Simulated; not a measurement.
# Yb2Br4, LC-ωPBE: a self-consistent calculation at fixed positions

Program: an electronic-structure code (development build), plane waves with its own PAW datasets. The cell is strained, with displaced atoms. It was generated, and needn't be a real material.

## Input

Lengths are in Å, energies in eV and positions fractional. Keys for the starting density, mixing and convergence are left out.

```yaml
crystal:
  lattice:
    - [6.738503, -0.020871, -0.078022]
    - [-0.021815, 6.959557, -0.015672]
    - [-0.051426, -0.009882, 4.499059]
  atoms:
    - { symbol: Yb, position: [0.997516, 0.998723, 0.989713], spin: 1.0 }
    - { symbol: Yb, position: [0.510472, 0.501908, 0.515577], spin: 1.0 }
    - { symbol: Br, position: [0.260996, 0.323078, 0.990481] }
    - { symbol: Br, position: [0.729993, 0.658264, 0.994784] }
    - { symbol: Br, position: [0.764894, 0.156612, 0.494395] }
    - { symbol: Br, position: [0.235794, 0.839936, 0.513554] }
kpoints:
  mp_grid: { grid: [2, 2, 2], shift: [0, 0, 0] }
magnetization:
  spin_polarized: true
scf:
  occupations: { method: gaussian, width: 0.0947 }
hamiltonian:
  pseudopotentials: { kind: paw }
  xc: lc_wpbe
basis:
  ecutwfc: 420
```

## Result

The hybrid ran on the mesh above. Its free energy and density were then corrected to a 3×3×4 mesh, by adding the change that a PBE run showed between the two meshes.

- Free energy: -38722.2676 eV per cell, -6453.7113 eV per atom (its zero depends on the PAW datasets)
- Valence electrons: 76
- k-points at the start of the run: 8
- Spin: collinear, with every site's spin moment under 0.01 μB

Electrons near each atom are the smooth valence density's integral over a sphere (radii in Å: Yb 1.40, Br 1.40). The spheres may overlap, only waves up to 11 Å⁻¹ are summed, and the values aren't ionic charges.

| Atom | Electrons |
|---|---|
| Yb 1 | 22.01 |
| Yb 2 | 21.99 |
| Br 3 | 6.16 |
| Br 4 | 6.18 |
| Br 5 | 6.17 |
| Br 6 | 6.16 |

Long-wave Fourier components of the smooth valence density, as the integral over the cell of the density times exp(-iG·r), in electrons:

| h k l | d, Å | Re | Im |
|---|---|---|---|
| 0 1 0 | 6.959 | 0.63 | 0.14 |
| 1 0 0 | 6.737 | -0.01 | 1.69 |
| 1 -1 0 | 4.856 | 41.4 | -1.10 |
| 1 1 0 | 4.825 | 40.7 | -1.74 |
| 0 0 1 | 4.498 | 0.07 | 3.91 |
| 0 1 -1 | 3.786 | 28.7 | 0.34 |
| 1 0 -1 | 3.781 | 34.7 | -0.33 |
| 0 1 1 | 3.770 | 28.0 | -1.04 |
| 1 0 1 | 3.702 | 35.4 | -1.57 |
| 0 2 0 | 3.480 | 29.0 | -0.66 |
| 2 0 0 | 3.369 | 21.3 | -2.15 |
| 1 1 -1 | 3.323 | -11.9 | -1.52 |
| 1 -1 -1 | 3.322 | 11.5 | -2.20 |
| 1 -1 1 | 3.278 | 11.9 | 3.78 |

This state isn't known to be the ground state.
